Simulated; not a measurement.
# Bi4Sm2Au2, a composed functional: a self-consistent calculation at fixed positions

Program: an electronic-structure code (development build), plane waves with its own PAW datasets. The cell is strained, with displaced atoms. It was generated, and needn't be a real material.

## Input

Lengths are in Å, energies in eV and positions fractional. Keys for the starting density, mixing and convergence are left out.

```yaml
crystal:
  lattice:
    - [4.689724, 0.084418, 0.090013]
    - [0.084418, 4.461296, -0.029521]
    - [0.190772, -0.062566, 9.133287]
  atoms:
    - { symbol: Bi, position: [0.247153, 0.214489, 0.809316] }
    - { symbol: Bi, position: [0.69348, 0.705327, 0.16048] }
    - { symbol: Sm, position: [0.766678, 0.77675, 0.779135] }
    - { symbol: Sm, position: [0.25058, 0.219431, 0.269512] }
    - { symbol: Bi, position: [0.754673, 0.261265, 0.489312] }
    - { symbol: Bi, position: [0.247354, 0.823136, 0.485033] }
    - { symbol: Au, position: [0.765929, 0.258805, 0.990711] }
    - { symbol: Au, position: [0.283779, 0.716013, 0.026153] }
kpoints:
  mp_grid: { grid: [4, 4, 2], shift: [0.0, 0.0, 0.0] }
magnetization:
  spin_polarized: false
scf:
  occupations: { method: fermi_dirac }
  lower_state_search: "off"
hamiltonian:
  pseudopotentials: { kind: paw }
  xc:
    exchange: { pbe: { weight: 1.0, kappa: 1.073, mu: 0.1157 } }
    correlation: lda
basis:
  ecutwfc: 420
```

## Result

- Free energy: -91775.9345 eV per cell, -11471.9918 eV per atom (its zero depends on the PAW datasets)
- Energy extrapolated to zero smearing: -91775.1757 eV per cell
- Valence electrons: 130
- k-points at the start of the run: 20
- Spin: not polarised

Electrons near each atom are the smooth valence density's integral over a sphere (radii in Å: Bi 1.40, Sm 1.40, Au 1.40). The spheres may overlap, only waves up to 11 Å⁻¹ are summed, and the values aren't ionic charges.

| Atom | Electrons |
|---|---|
| Bi 1 | 13.02 |
| Bi 2 | 13.34 |
| Sm 3 | 13.84 |
| Sm 4 | 13.97 |
| Bi 5 | 13.02 |
| Bi 6 | 13.09 |
| Au 7 | 18.14 |
| Au 8 | 18.21 |

Long-wave Fourier components of the smooth valence density, as the integral over the cell of the density times exp(-iG·r), in electrons:

| h k l | d, Å | Re | Im |
|---|---|---|---|
| 0 0 1 | 9.127 | 21.3 | -3.07 |
| 1 0 0 | 4.684 | -3.68 | -0.53 |
| 0 0 2 | 4.564 | 15.9 | 5.13 |
| 0 1 0 | 4.459 | 3.68 | -1.59 |
| 1 0 1 | 4.238 | -11.4 | 10.4 |
| 1 0 -1 | 4.101 | 3.81 | 0.25 |
| 0 1 -1 | 4.029 | -7.79 | 1.25 |
| 0 1 1 | 3.983 | -8.55 | 9.74 |
| 1 0 2 | 3.337 | 6.70 | 8.47 |
| 1 1 0 | 3.292 | 7.93 | -13.0 |
| 0 1 -2 | 3.213 | -20.7 | -4.80 |
| 1 0 -2 | 3.205 | -7.51 | -0.12 |
| 1 -1 0 | 3.171 | -4.80 | -0.87 |
| 0 1 2 | 3.166 | 13.2 | 6.86 |

This state isn't known to be the ground state. Spin polarisation was switched off, and a magnetic state may lie much lower.
